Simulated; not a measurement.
# SSnAg4La2, PBEsol: a self-consistent calculation at fixed positions

Program: an electronic-structure code (development build), plane waves with its own PAW datasets. The cell is a crystal's, with a point defect. It was generated, and needn't be a real material.

## Input

Lengths are in Å, energies in eV and positions fractional. Keys for the starting density, mixing and convergence are left out.

```yaml
crystal:
  lattice:
    - [-3.446221, 0.006518, 3.447812]
    - [3.420855, -0.007958, 3.422446]
    - [-0.014476, 6.877223, -0.00144]
  atoms:
    - { symbol: S, position: [0.999235, 0.996635, 0.005728] }
    - { symbol: Sn, position: [0.501429, 0.498472, 0.500247] }
    - { symbol: Ag, position: [0.978878, 0.465308, 0.269831] }
    - { symbol: Ag, position: [0.495886, 0.002243, 0.744216] }
    - { symbol: Ag, position: [0.994972, 0.478089, 0.756406] }
    - { symbol: Ag, position: [0.496258, 0.010087, 0.256924] }
    - { symbol: La, position: [0.008265, 0.980994, 0.491148] }
    - { symbol: La, position: [0.523158, 0.512121, 0.994657] }
kpoints:
  mp_grid: { grid: [4, 4, 3], shift: [0.0, 0.0, 0.5] }
magnetization:
  spin_polarized: false
scf:
  occupations: { method: fermi_dirac }
  lower_state_search: "off"
hamiltonian:
  pseudopotentials: { kind: paw }
  xc: pbesol
basis:
  ecutwfc: 420
```

## Result

- Free energy: -49248.2623 eV per cell, -6156.0328 eV per atom (its zero depends on the PAW datasets)
- Energy extrapolated to zero smearing: -49248.1910 eV per cell
- Valence electrons: 118
- k-points at the start of the run: 26
- Spin: not polarised

Electrons near each atom are the smooth valence density's integral over a sphere (radii in Å: S 1.32, Sn 1.40, Ag 1.40, La 1.40). The spheres may overlap, only waves up to 11 Å⁻¹ are summed, and the values aren't ionic charges.

| Atom | Electrons |
|---|---|
| S 1 | 5.11 |
| Sn 2 | 12.36 |
| Ag 3 | 18.24 |
| Ag 4 | 18.20 |
| Ag 5 | 18.20 |
| Ag 6 | 18.22 |
| La 7 | 8.40 |
| La 8 | 8.34 |

Long-wave Fourier components of the smooth valence density, as its integral over the cell times exp(-iG·r), in electrons:

| h k l | d, Å | Re | Im |
|---|---|---|---|
| 0 0 1 | 6.877 | -10.2 | -0.23 |
| 1 0 0 | 4.875 | -6.79 | 2.64 |
| 0 1 0 | 4.839 | -6.22 | -5.50 |
| 1 0 1 | 3.982 | 3.40 | 0.46 |
| 1 0 -1 | 3.972 | 0.48 | 1.37 |
| 0 1 -1 | 3.964 | 3.87 | 1.25 |
| 0 1 1 | 3.951 | 0.19 | -0.68 |
| 0 0 2 | 3.439 | -32.6 | 5.37 |
| 1 1 0 | 3.435 | -32.1 | -7.36 |
| 1 -1 0 | 3.433 | -32.9 | -0.54 |
| 1 -1 1 | 3.077 | -4.32 | 0.21 |
| 1 1 -1 | 3.074 | -2.14 | 0.20 |
| 1 1 1 | 3.072 | -5.15 | -1.57 |
| 1 -1 -1 | 3.067 | -2.51 | 0.79 |

This state isn't known to be the ground state.
